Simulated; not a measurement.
# La2Cu2Si2, PBE: a self-consistent calculation at fixed positions

Program: an electronic-structure code (development build), plane waves with its own PAW datasets. The cell is disordered. It was generated, and needn't be a real material.

## Input

Lengths are in Å, energies in eV and positions fractional. Keys for the starting density, mixing and convergence are left out.

```yaml
crystal:
  lattice:
    - [5.29914, -1.605149, -0.090758]
    - [-0.637709, 5.687785, -0.376912]
    - [0.704145, 0.370834, 4.952956]
  atoms:
    - { symbol: La, position: [0.105864, 0.589363, 0.496945] }
    - { symbol: La, position: [0.658533, 0.625405, 0.054888] }
    - { symbol: Cu, position: [0.859636, 0.200902, 0.967917] }
    - { symbol: Cu, position: [0.638585, 0.053251, 0.468389] }
    - { symbol: Si, position: [0.36937, 0.937978, 0.915106] }
    - { symbol: Si, position: [0.198446, 0.156425, 0.234107] }
kpoints:
  mp_grid: { grid: [4, 4, 4], shift: [0.5, 0.0, 0.0] }
magnetization:
  spin_polarized: false
scf:
  occupations: { method: fermi_dirac }
  lower_state_search: "off"
hamiltonian:
  pseudopotentials: { kind: paw }
  xc: pbe
basis:
  ecutwfc: 420
```

## Result

- Free energy: -27022.1774 eV per cell, -4503.6962 eV per atom (its zero depends on the PAW datasets)
- Energy extrapolated to zero smearing: -27022.0995 eV per cell
- Valence electrons: 68
- k-points at the start of the run: 32
- Spin: not polarised

Electrons near each atom are the smooth valence density's integral over a sphere (radii in Å: La 1.40, Cu 1.40, Si 1.40). The spheres may overlap, only waves up to 11 Å⁻¹ are summed, and the values aren't ionic charges.

| Atom | Electrons |
|---|---|
| La 1 | 8.28 |
| La 2 | 8.28 |
| Cu 3 | 18.45 |
| Cu 4 | 18.31 |
| Si 5 | 3.31 |
| Si 6 | 3.27 |

Long-wave Fourier components of the smooth valence density, as the integral over the cell of the density times exp(-iG·r), in electrons:

| h k l | d, Å | Re | Im |
|---|---|---|---|
| 0 1 0 | 5.272 | 13.8 | -14.0 |
| 1 0 0 | 5.066 | 0.65 | 23.5 |
| 0 0 1 | 4.990 | 2.02 | -3.83 |
| 1 -1 0 | 4.691 | -23.6 | 20.5 |
| 1 0 1 | 3.752 | 12.2 | 10.4 |
| 0 1 1 | 3.687 | -5.97 | -9.19 |
| 0 1 -1 | 3.565 | -9.13 | -7.70 |
| 1 -1 1 | 3.534 | 12.1 | -0.08 |
| 1 0 -1 | 3.386 | 11.8 | 2.01 |
| 1 -1 -1 | 3.313 | 13.9 | 5.56 |
| 1 1 0 | 3.094 | 5.05 | 6.14 |
| 1 -2 0 | 2.841 | -27.4 | -0.60 |
| 2 -1 0 | 2.744 | -15.0 | -6.74 |
| 1 1 1 | 2.732 | 20.1 | -20.5 |

This state isn't known to be the ground state.
